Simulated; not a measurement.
# Ba2Zn2F8, a composed functional: a self-consistent calculation at fixed positions

Program: an electronic-structure code (development build), plane waves with its own PAW datasets. The cell is strained, with displaced atoms. It was generated, and needn't be a real material.

## Input

Lengths are in Å, energies in eV and positions fractional. Keys for the starting density, mixing and convergence are left out.

```yaml
crystal:
  lattice:
    - [4.255851, -0.001282, -0.00297]
    - [2.130148, -7.358857, 0.005751]
    - [0.004137, 0.005815, -5.906422]
  atoms:
    - { symbol: Ba, position: [0.885113, 0.30215, 0.551679] }
    - { symbol: Ba, position: [0.153378, 0.717925, 0.032273] }
    - { symbol: Zn, position: [0.423424, 0.187179, 0.005559] }
    - { symbol: Zn, position: [0.60893, 0.814574, 0.496546] }
    - { symbol: F, position: [0.33551, 0.385372, 0.780051] }
    - { symbol: F, position: [0.706149, 0.606081, 0.300378] }
    - { symbol: F, position: [0.333952, 0.327467, 0.253448] }
    - { symbol: F, position: [0.669443, 0.673649, 0.758278] }
    - { symbol: F, position: [0.473003, 0.058999, 0.658138] }
    - { symbol: F, position: [0.540168, 0.925103, 0.175196] }
    - { symbol: F, position: [0.91669, 0.148385, 0.989103] }
    - { symbol: F, position: [0.069804, 0.844219, 0.479686] }
kpoints:
  mp_grid: { grid: [5, 3, 3], shift: [0.5, 0.0, 0.0] }
magnetization:
  spin_polarized: false
scf:
  occupations: { method: fermi_dirac }
  lower_state_search: "off"
hamiltonian:
  pseudopotentials: { kind: paw }
  xc: { exchange: { pbe: 0.63, slater: 0.37 }, correlation: pbe }
basis:
  ecutwfc: 420
```

## Result

- Free energy: -24695.6826 eV per cell, -2057.9736 eV per atom (its zero depends on the PAW datasets)
- Energy extrapolated to zero smearing: -24695.6826 eV per cell
- Valence electrons: 100
- k-points at the start of the run: 23
- Spin: not polarised

Electrons near each atom are the smooth valence density's integral over a sphere (radii in Å: Ba 1.40, Zn 1.40, F 0.96). The spheres may overlap, only waves up to 11 Å⁻¹ are summed, and the values aren't ionic charges.

| Atom | Electrons |
|---|---|
| Ba 1 | 7.33 |
| Ba 2 | 7.31 |
| Zn 3 | 11.75 |
| Zn 4 | 11.86 |
| F 5 | 6.71 |
| F 6 | 6.71 |
| F 7 | 6.73 |
| F 8 | 6.72 |
| F 9 | 6.68 |
| F 10 | 6.69 |
| F 11 | 6.67 |
| F 12 | 6.68 |

Long-wave Fourier components of the smooth valence density, as its integral over the cell times exp(-iG·r), in electrons:

| h k l | d, Å | Re | Im |
|---|---|---|---|
| 0 1 0 | 7.358 | 7.91 | 0.78 |
| 0 0 1 | 5.906 | -1.04 | -0.31 |
| 0 1 -1 | 4.611 | -4.34 | -15.9 |
| 0 1 1 | 4.602 | 5.74 | -17.4 |
| 1 1 0 | 4.089 | -21.4 | 1.70 |
| 1 0 0 | 4.088 | -21.0 | 2.47 |
| 0 2 0 | 3.679 | -21.5 | 1.95 |
| 1 0 1 | 3.364 | -1.24 | -11.9 |
| 1 1 1 | 3.363 | 3.08 | 13.5 |
| 1 1 -1 | 3.361 | 4.23 | 10.9 |
| 1 0 -1 | 3.358 | -1.54 | -10.9 |
| 1 2 0 | 3.216 | 9.26 | 0.12 |
| 1 -1 0 | 3.214 | 10.0 | -0.72 |
| 0 2 -1 | 3.126 | -7.14 | -20.0 |

This state isn't known to be the ground state.
